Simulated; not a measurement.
# Se2, PBE: a self-consistent calculation at fixed positions

Program: an electronic-structure code (development build), plane waves with its own PAW datasets. The system is an isolated atom, molecule or cluster in a periodic box.

## Input

Lengths are in Å, energies in eV and positions fractional. Keys for the starting density, mixing and convergence are left out.

```yaml
crystal:
  lattice:
    - [6.773775, 0.0, 0.0]
    - [0.0, 5.878537, 0.0]
    - [0.0, 0.0, 10.57168]
  atoms:
    - { symbol: Se, position: [0.466315, 0.733274, 0.73219] }
    - { symbol: Se, position: [0.280568, 0.761188, 0.513234] }
kpoints:
  mp_grid: { grid: [1, 1, 1], shift: [0.0, 0.0, 0.0] }
magnetization:
  spin_polarized: false
scf:
  occupations: { method: fermi_dirac }
  lower_state_search: "off"
hamiltonian:
  pseudopotentials: { kind: paw }
  xc: pbe
basis:
  ecutwfc: 420
```

## Result

- Free energy: -10935.4417 eV per cell, -5467.7209 eV per atom (its zero depends on the PAW datasets)
- Energy extrapolated to zero smearing: -10935.3038 eV per cell
- Valence electrons: 32
- k-points at the start of the run: 1
- Spin: not polarised

Electrons near each atom are the smooth valence density's integral over a sphere (radii in Å: Se 1.40). The spheres may overlap, only waves up to 11 Å⁻¹ are summed, and the values aren't ionic charges.

| Atom | Electrons |
|---|---|
| Se 1 | 14.55 |
| Se 2 | 14.56 |

Long-wave Fourier components of the smooth valence density, as its integral over the cell times exp(-iG·r), in electrons:

| h k l | d, Å | Re | Im |
|---|---|---|---|
| 0 0 1 | 10.572 | -17.1 | 16.6 |
| 1 0 0 | 6.774 | -17.1 | -17.4 |
| 0 1 0 | 5.878 | -0.49 | 28.2 |
| 1 0 1 | 5.703 | 8.46 | 0.20 |
| 1 0 -1 | 5.703 | 0.13 | 27.9 |
| 0 0 2 | 5.286 | 0.16 | -5.50 |
| 0 1 1 | 5.138 | -15.5 | -16.5 |
| 0 1 -1 | 5.138 | 13.9 | -13.8 |
| 1 1 0 | 4.440 | 16.7 | -15.8 |
| 1 -1 0 | 4.440 | -14.4 | 14.6 |
| 1 0 2 | 4.167 | 7.06 | -6.54 |
| 1 0 -2 | 4.167 | 12.4 | -12.9 |
| 1 1 1 | 4.093 | -0.40 | 9.65 |
| 1 1 -1 | 4.093 | -24.8 | -0.32 |

This state isn't known to be the ground state.
